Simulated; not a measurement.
# Au2Rb2Br6, a composed functional: a self-consistent calculation at fixed positions

Program: an electronic-structure code (development build), plane waves with its own PAW datasets. The cell is a known structure type with other elements put in, then strained and with its atoms displaced. It was generated, and needn't be a real material.

## Input

Lengths are in Å, energies in eV and positions fractional. Keys for the starting density, mixing and convergence are left out.

```yaml
crystal:
  lattice:
    - [3.142925, 3.704394, 5.518024]
    - [3.143529, -3.684843, 5.504541]
    - [8.120114, -0.000664, 0.007833]
  atoms:
    - { symbol: Au, position: [0.00305, 0.001494, 0.00051] }
    - { symbol: Au, position: [0.5054, 0.509777, 0.48441] }
    - { symbol: Rb, position: [0.732759, 0.72998, 0.764332] }
    - { symbol: Rb, position: [0.25771, 0.26927, 0.246809] }
    - { symbol: Br, position: [0.271642, 0.797737, 0.179605] }
    - { symbol: Br, position: [0.209375, 0.720126, 0.818282] }
    - { symbol: Br, position: [0.732409, 0.200311, 0.815068] }
    - { symbol: Br, position: [0.801687, 0.271357, 0.17111] }
    - { symbol: Br, position: [0.704482, 0.719056, 0.362133] }
    - { symbol: Br, position: [0.281268, 0.293568, 0.649798] }
kpoints:
  mp_grid: { grid: [2, 2, 2], shift: [0, 0, 0] }
magnetization:
  spin_polarized: false
scf:
  occupations: { method: fermi_dirac, width: 0.0228 }
hamiltonian:
  pseudopotentials: { kind: paw }
  xc:
    exchange: pbe
    correlation: pbe
    exx: { coeff: 0.297, omega: 0.114 }
basis:
  ecutwfc: 420
```

## Result

The hybrid ran on the mesh above. Its free energy and density were then corrected to a 3×3×3 mesh, by adding the change that a PBE run showed between the two meshes.

- Free energy: -49567.4844 eV per cell, -4956.7484 eV per atom (its zero depends on the PAW datasets)
- Valence electrons: 98
- k-points at the start of the run: 8
- Spin: not polarised

Electrons near each atom are the smooth valence density's integral over a sphere (radii in Å: Au 1.40, Rb 1.40, Br 1.40). The spheres may overlap, only waves up to 11 Å⁻¹ are summed, and the values aren't ionic charges.

| Atom | Electrons |
|---|---|
| Au 1 | 17.92 |
| Au 2 | 17.97 |
| Rb 3 | 7.44 |
| Rb 4 | 7.44 |
| Br 5 | 6.13 |
| Br 6 | 6.09 |
| Br 7 | 6.10 |
| Br 8 | 6.16 |
| Br 9 | 6.30 |
| Br 10 | 6.17 |

Long-wave Fourier components of the smooth valence density, as its integral over the cell times exp(-iG·r), in electrons:

| h k l | d, Å | Re | Im |
|---|---|---|---|
| 0 0 1 | 7.050 | 3.68 | -1.18 |
| 1 0 0 | 6.147 | -2.09 | -0.02 |
| 0 1 0 | 6.126 | -2.88 | 0.94 |
| 1 1 1 | 6.028 | 4.25 | -0.62 |
| 1 1 0 | 5.508 | 28.8 | -2.62 |
| 1 0 1 | 5.433 | 28.9 | 0.77 |
| 0 1 1 | 5.430 | 28.9 | -0.29 |
| 1 0 -1 | 4.107 | 35.6 | -1.62 |
| 0 1 -1 | 4.096 | 34.8 | -1.92 |
| 1 1 2 | 4.006 | 29.6 | -0.51 |
| 1 -1 0 | 3.695 | 29.8 | 1.81 |
| 2 1 1 | 3.675 | 28.9 | -1.00 |
| 1 2 1 | 3.665 | 28.7 | -1.08 |
| 1 1 -1 | 3.566 | 15.9 | 2.01 |

This state isn't known to be the ground state.
